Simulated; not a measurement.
# Cl6Y2Tb, r2SCAN: a self-consistent calculation at fixed positions

Program: an electronic-structure code (development build), plane waves with its own PAW datasets. The cell is a known structure type with other elements put in, at an estimated volume. It was generated, and needn't be a real material.

## Input

Lengths are in Å, energies in eV and positions fractional. Keys for the starting density, mixing and convergence are left out.

```yaml
crystal:
  lattice:
    - [3.61663466, 6.26419326, 0.0]
    - [-3.61663466, 6.26419326, 0.0]
    - [0.0, 0.0, 5.82948221]
  atoms:
    - { symbol: Cl, position: [0.179, 0.642, 0.24] }
    - { symbol: Cl, position: [0.179, 0.179, 0.24] }
    - { symbol: Cl, position: [0.642, 0.179, 0.24] }
    - { symbol: Cl, position: [0.821, 0.358, 0.76] }
    - { symbol: Cl, position: [0.358, 0.821, 0.76] }
    - { symbol: Cl, position: [0.821, 0.821, 0.76] }
    - { symbol: "Y", position: [0.3333, 0.3334, 0.743] }
    - { symbol: "Y", position: [0.6667, 0.6666, 0.257] }
    - { symbol: Tb, position: [0.0, 0.0, 0.0] }
kpoints:
  mp_grid: { grid: [3, 3, 3], shift: [0.0, 0.0, 0.5] }
magnetization:
  spin_polarized: false
scf:
  occupations: { method: fermi_dirac, width: 0.0632 }
hamiltonian:
  pseudopotentials: { kind: paw }
  xc: r2scan
basis:
  ecutwfc: 500
```

## Result

- Free energy: -24186.6189 eV per cell, -2687.4021 eV per atom (its zero depends on the PAW datasets)
- Energy extrapolated to zero smearing: -24186.5058 eV per cell
- Valence electrons: 83
- k-points at the start of the run: 10
- Spin: not polarised

Electrons near each atom are the smooth valence density's integral over a sphere (radii in Å: Cl 1.28, Y 1.40, Tb 1.40). The spheres may overlap, only waves up to 11 Å⁻¹ are summed, and the values aren't ionic charges.

| Atom | Electrons |
|---|---|
| Cl 1 | 6.22 |
| Cl 2 | 6.22 |
| Cl 3 | 6.22 |
| Cl 4 | 6.22 |
| Cl 5 | 6.22 |
| Cl 6 | 6.22 |
| Y 7 | 8.59 |
| Y 8 | 8.59 |
| Tb 9 | 16.90 |

Long-wave Fourier components of the smooth valence density, as its integral over the cell times exp(-iG·r), in electrons:

| h k l | d, Å | Re | Im |
|---|---|---|---|
| 0 1 0 | 6.264 | 10.7 | 0.00 |
| 1 1 0 | 6.264 | 10.7 | 0.00 |
| 1 0 0 | 6.264 | 10.7 | 0.00 |
| 0 0 1 | 5.830 | 17.6 | 0.00 |
| 0 1 1 | 4.268 | 16.5 | 0.00 |
| 0 1 -1 | 4.268 | 13.0 | 0.00 |
| 1 0 1 | 4.268 | 16.5 | 0.00 |
| 1 0 -1 | 4.268 | 13.0 | 0.00 |
| 1 1 1 | 4.268 | 13.0 | 0.00 |
| 1 1 -1 | 4.268 | 16.5 | 0.00 |
| 1 2 0 | 3.617 | 17.0 | 0.00 |
| 1 -1 0 | 3.617 | 17.0 | 0.00 |
| 2 1 0 | 3.617 | 17.0 | 0.00 |
| 0 2 0 | 3.132 | -4.35 | 0.00 |

This state isn't known to be the ground state.
